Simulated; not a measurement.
# O8Pt2Bi2, a composed functional: a self-consistent calculation at fixed positions

Program: an electronic-structure code (development build), plane waves with its own PAW datasets. The cell is a known structure type with other elements put in, then strained and with its atoms displaced. It was generated, and needn't be a real material.

## Input

Lengths are in Å, energies in eV and positions fractional. Keys for the starting density, mixing and convergence are left out.

```yaml
crystal:
  lattice:
    - [3.734585, 0.060333, -0.014101]
    - [1.7501, -6.954118, -0.1804]
    - [0.020327, -0.128647, -5.668516]
  atoms:
    - { symbol: O, position: [0.197213, 0.606348, 0.481636] }
    - { symbol: O, position: [0.775469, 0.400405, 0.00751] }
    - { symbol: O, position: [0.823506, 0.369381, 0.473259] }
    - { symbol: O, position: [0.174529, 0.628142, 0.991417] }
    - { symbol: Pt, position: [0.114507, 0.818824, 0.745968] }
    - { symbol: Pt, position: [0.911002, 0.18673, 0.264344] }
    - { symbol: Bi, position: [0.300544, 0.378807, 0.742769] }
    - { symbol: Bi, position: [0.682778, 0.600135, 0.257153] }
    - { symbol: O, position: [0.621355, 0.814481, 0.731141] }
    - { symbol: O, position: [0.436476, 0.174556, 0.246969] }
    - { symbol: O, position: [0.031093, 0.991373, 0.003542] }
    - { symbol: O, position: [0.995508, 0.005642, 0.472712] }
kpoints:
  mp_grid: { grid: [5, 3, 3], shift: [0.5, 0.0, 0.0] }
magnetization:
  spin_polarized: false
scf:
  occupations: { method: fermi_dirac }
  lower_state_search: "off"
hamiltonian:
  pseudopotentials: { kind: paw }
  xc: { exchange: { b88: 0.72, rpw86: 0.28 }, correlation: pbe }
basis:
  ecutwfc: 420
```

## Result

- Free energy: -54593.8302 eV per cell, -4549.4858 eV per atom (its zero depends on the PAW datasets)
- Energy extrapolated to zero smearing: -54593.7167 eV per cell
- Valence electrons: 114
- k-points at the start of the run: 23
- Spin: not polarised

Electrons near each atom are the smooth valence density's integral over a sphere (radii in Å: O 0.95, Pt 1.40, Bi 1.40). The spheres may overlap, only waves up to 11 Å⁻¹ are summed, and the values aren't ionic charges.

| Atom | Electrons |
|---|---|
| O 1 | 5.76 |
| O 2 | 5.79 |
| O 3 | 5.98 |
| O 4 | 5.77 |
| Pt 5 | 17.89 |
| Pt 6 | 18.74 |
| Bi 7 | 12.75 |
| Bi 8 | 13.13 |
| O 9 | 5.80 |
| O 10 | 5.82 |
| O 11 | 5.65 |
| O 12 | 5.95 |

Long-wave Fourier components of the smooth valence density, as its integral over the cell times exp(-iG·r), in electrons:

| h k l | d, Å | Re | Im |
|---|---|---|---|
| 0 1 0 | 6.976 | -7.34 | -1.04 |
| 0 0 1 | 5.663 | -3.07 | -2.64 |
| 0 1 1 | 4.503 | -21.9 | 3.01 |
| 0 1 -1 | 4.298 | 21.0 | 0.81 |
| 1 0 0 | 3.636 | 21.3 | -1.01 |
| 1 1 0 | 3.577 | 23.7 | -1.98 |
| 0 2 0 | 3.488 | -7.33 | 0.62 |
| 1 0 -1 | 3.066 | -24.7 | -0.46 |
| 1 0 1 | 3.054 | 22.3 | -1.56 |
| 1 1 1 | 3.052 | -21.5 | -2.40 |
| 0 2 1 | 3.035 | -35.6 | -2.46 |
| 1 1 -1 | 2.997 | 21.2 | 2.85 |
| 1 -1 0 | 2.959 | 3.41 | -1.70 |
| 0 2 -1 | 2.909 | 37.4 | 3.29 |

This state isn't known to be the ground state.
